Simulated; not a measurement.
# O6V2Ca2, r2SCAN +U: a self-consistent calculation at fixed positions

Program: an electronic-structure code (development build), plane waves with its own PAW datasets. The cell is a known structure type with other elements put in, at an estimated volume. It was generated, and needn't be a real material.

## Input

Lengths are in Å, energies in eV and positions fractional. Keys for the starting density, mixing and convergence are left out.

```yaml
crystal:
  lattice:
    - [4.006179, 0.0, 4.006179]
    - [0.0, 4.006179, 0.0]
    - [4.006179, 0.0, -4.006179]
  symmetry: { detect: false, time_reversal: true }
  atoms:
    - { symbol: O, position: [0.25, 0.5, 0.25] }
    - { symbol: O, position: [0.75, 0.5, 0.75] }
    - { symbol: O, position: [0.25, 0.5, 0.75] }
    - { symbol: O, position: [0.75, 0.5, 0.25] }
    - { symbol: O, position: [0.0, 0.0, 0.5] }
    - { symbol: O, position: [0.5, 0.0, 0.0] }
    - { symbol: V, position: [0.0, 0.5, 0.5], spin: 2.0 }
    - { symbol: V, position: [0.5, 0.5, 0.0], spin: 2.0 }
    - { symbol: Ca, position: [0.0, 0.0, 0.0] }
    - { symbol: Ca, position: [0.5, 0.0, 0.5] }
kpoints:
  mp_grid: { grid: [3, 5, 3], shift: [0.0, 0.5, 0.0] }
magnetization:
  spin_polarized: true
scf:
  occupations: { method: fermi_dirac, width: 0.0167 }
  lower_state_search: "off"
hamiltonian:
  pseudopotentials: { kind: paw }
  xc: r2scan
  hubbard:
    projectors: all-electron-ortho-atomic
    sites:
      - { l: d, u: 2.42, j: 0.89, site: 6 }
      - { l: d, u: 2.42, j: 0.89, site: 7 }
    double_counting: amf
basis:
  ecutwfc: 500
```

## Result

- Free energy: -12902.0196 eV per cell, -1290.2020 eV per atom (its zero depends on the PAW datasets)
- Energy extrapolated to zero smearing: -12902.0195 eV per cell
- Valence electrons: 82
- k-points at the start of the run: 23
- Spin: collinear
- Total spin moment of the cell: about 2.0 μB

Electrons near each atom are the smooth valence density's integral over a sphere (radii in Å: O 0.95, V 1.40, Ca 1.40). The spheres may overlap, only waves up to 11 Å⁻¹ are summed, and the values aren't ionic charges. The spin moments are the program's own, from other spheres that don't overlap.

| Atom | Electrons | Spin moment, μB |
|---|---|---|
| O 1 | 5.67 | 0.01 |
| O 2 | 5.67 | 0.01 |
| O 3 | 5.67 | 0.01 |
| O 4 | 5.67 | 0.01 |
| O 5 | 5.68 | 0.02 |
| O 6 | 5.68 | 0.02 |
| V 7 | 12.67 | 0.79 |
| V 8 | 12.67 | 0.79 |
| Ca 9 | 8.23 | 0.00 |
| Ca 10 | 8.23 | 0.00 |

Long-wave Fourier components of the smooth valence density, as its integral over the cell times exp(-iG·r), in electrons:

| h k l | d, Å | Re | Im |
|---|---|---|---|
| 0 1 0 | 4.006 | -16.1 | 0.00 |
| 1 0 1 | 4.006 | -16.1 | 0.00 |
| 1 0 -1 | 4.006 | -16.1 | 0.00 |
| 0 1 1 | 3.271 | -0.04 | 0.00 |
| 0 1 -1 | 3.271 | 0.04 | 0.00 |
| 0 0 2 | 2.833 | 17.4 | 0.00 |
| 1 1 1 | 2.833 | 17.4 | 0.00 |
| 1 1 -1 | 2.833 | 17.4 | 0.00 |
| 1 -1 1 | 2.833 | 17.5 | 0.00 |
| 1 -1 -1 | 2.833 | 17.5 | 0.00 |
| 2 0 0 | 2.833 | 17.5 | 0.00 |
| 1 0 2 | 2.534 | 0.04 | 0.00 |
| 1 0 -2 | 2.534 | -0.04 | 0.00 |
| 2 0 1 | 2.534 | -0.04 | 0.00 |

This state isn't known to be the ground state.
